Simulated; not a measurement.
# K2Ge2Li2, PBE0: a self-consistent calculation at fixed positions

Program: an electronic-structure code (development build), plane waves with its own PAW datasets. The cell is a known structure type with other elements put in, then strained and with its atoms displaced. It was generated, and needn't be a real material.

## Input

Lengths are in Å, energies in eV and positions fractional. Keys for the starting density, mixing and convergence are left out.

```yaml
crystal:
  lattice:
    - [-2.275775, 3.742531, 3.91649]
    - [4.611461, 0.027631, 0.008622]
    - [2.321003, 3.753679, -3.900648]
  atoms:
    - { symbol: K, position: [0.62339, 0.578027, 0.450813] }
    - { symbol: K, position: [0.225745, 0.700938, 0.792224] }
    - { symbol: Ge, position: [0.637122, 0.306896, 0.999412] }
    - { symbol: Ge, position: [0.050726, 0.331942, 0.387391] }
    - { symbol: Li, position: [0.236724, 0.011254, 0.177051] }
    - { symbol: Li, position: [0.830168, 0.046717, 0.812395] }
kpoints:
  mp_grid: { grid: [2, 3, 2], shift: [0, 0, 0] }
magnetization:
  spin_polarized: false
scf:
  occupations: { method: fermi_dirac }
hamiltonian:
  pseudopotentials: { kind: paw }
  xc: pbe0
basis:
  ecutwfc: 420
```

## Result

The hybrid ran on the mesh above. Its free energy and density were then corrected to a 4×5×4 mesh, by adding the change that a PBE run showed between the two meshes.

- Free energy: -12077.8094 eV per cell, -2012.9682 eV per atom (its zero depends on the PAW datasets)
- Valence electrons: 52
- k-points at the start of the run: 8
- Spin: not polarised

Electrons near each atom are the smooth valence density's integral over a sphere (radii in Å: K 1.40, Ge 1.40, Li 1.40). The spheres may overlap, only waves up to 11 Å⁻¹ are summed, and the values aren't ionic charges.

| Atom | Electrons |
|---|---|
| K 1 | 7.95 |
| K 2 | 7.90 |
| Ge 3 | 12.77 |
| Ge 4 | 12.72 |
| Li 5 | 2.74 |
| Li 6 | 2.72 |

Long-wave Fourier components of the smooth valence density, as its integral over the cell times exp(-iG·r), in electrons:

| h k l | d, Å | Re | Im |
|---|---|---|---|
| 1 0 0 | 5.425 | 0.99 | 3.20 |
| 0 0 1 | 5.402 | 0.00 | -3.24 |
| 0 1 0 | 3.979 | -12.7 | -12.1 |
| 1 -1 -1 | 3.966 | -12.6 | -10.0 |
| 0 1 1 | 3.949 | -3.92 | -1.24 |
| 1 0 -1 | 3.913 | -11.6 | 8.90 |
| 1 -1 0 | 3.907 | -6.93 | 0.35 |
| 1 0 1 | 3.748 | -9.14 | 1.35 |
| 1 1 0 | 2.787 | 8.75 | -5.85 |
| 1 -1 -2 | 2.772 | 13.5 | -6.86 |
| 0 1 -1 | 2.766 | 13.5 | -6.45 |
| 2 -1 -1 | 2.763 | 7.77 | -7.70 |
| 1 1 1 | 2.745 | 3.93 | 21.5 |
| 0 1 2 | 2.735 | -3.60 | -19.1 |

This state isn't known to be the ground state.
